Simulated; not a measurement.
# Na2O4Cu2, r2SCAN +U: a self-consistent calculation at fixed positions

Program: an electronic-structure code (development build), plane waves with its own PAW datasets. The cell matches entry 1529687 of the Crystallography Open Database, at 0.993 times its volume per atom.

## Input

Lengths are in Å, energies in eV and positions fractional. Keys for the starting density, mixing and convergence are left out.

```yaml
crystal:
  lattice:
    - [6.33550897, 0.0, 0.0]
    - [6.28186184, -1.37030619, -5.23081495]
    - [6.28186184, 1.37030619, -5.23081495]
  atoms:
    - { symbol: Na, position: [0.25, 0.25, 0.25] }
    - { symbol: Na, position: [0.75, 0.75, 0.75] }
    - { symbol: O, position: [0.22205, 0.11135, 0.11135] }
    - { symbol: O, position: [0.72205, 0.61135, 0.61135] }
    - { symbol: O, position: [0.27795, 0.38865, 0.38865] }
    - { symbol: O, position: [0.77795, 0.88865, 0.88865] }
    - { symbol: Cu, position: [0.0, 0.0, 0.0] }
    - { symbol: Cu, position: [0.5, 0.5, 0.5] }
kpoints:
  mp_grid: { grid: [5, 7, 7], shift: [0.5, 0.5, 0.5] }
magnetization:
  spin_polarized: true
scf:
  occupations: { method: gaussian, width: 0.2932 }
hamiltonian:
  pseudopotentials: { kind: paw }
  xc: r2scan
  hubbard:
    projectors: all-electron-ortho-atomic
    sites: [{ species: Cu, l: d, u: 3.05, j: 0.42 }]
basis:
  ecutwfc: 500
```

## Result

- Free energy: -18511.3220 eV per cell, -2313.9153 eV per atom (its zero depends on the PAW datasets)
- Energy extrapolated to zero smearing: -18511.3214 eV per cell
- Valence electrons: 80
- k-points at the start of the run: 72
- Spin: collinear, with every site's spin moment under 0.01 μB

Electrons near each atom are the smooth valence density's integral over a sphere (radii in Å: Na 1.40, O 0.95, Cu 1.40). The spheres may overlap, only waves up to 11 Å⁻¹ are summed, and the values aren't ionic charges.

| Atom | Electrons |
|---|---|
| Na 1 | 8.44 |
| Na 2 | 8.44 |
| O 3 | 5.67 |
| O 4 | 5.67 |
| O 5 | 5.67 |
| O 6 | 5.67 |
| Cu 7 | 19.82 |
| Cu 8 | 19.82 |

Long-wave Fourier components of the smooth valence density, as its integral over the cell times exp(-iG·r), in electrons:

| h k l | d, Å | Re | Im |
|---|---|---|---|
| 0 1 1 | 5.231 | 22.1 | 0.00 |
| 2 2 2 | 3.168 | 29.9 | 0.00 |
| 2 1 1 | 2.722 | 31.8 | 0.00 |
| 2 3 3 | 2.697 | 52.5 | 0.00 |
| 0 2 2 | 2.615 | 24.1 | 0.00 |
| 1 0 1 | 2.448 | 6.20 | 0.00 |
| 1 1 0 | 2.448 | 6.20 | 0.00 |
| 1 1 2 | 2.443 | 23.8 | 0.00 |
| 1 2 1 | 2.443 | 23.8 | 0.00 |
| 1 0 -1 | 2.044 | 43.7 | 0.00 |
| 1 -1 0 | 2.044 | 43.7 | 0.00 |
| 1 2 3 | 2.036 | 14.5 | 0.00 |
| 1 3 2 | 2.036 | 14.5 | 0.00 |
| 2 0 0 | 2.027 | 0.74 | 0.00 |

This state isn't known to be the ground state.
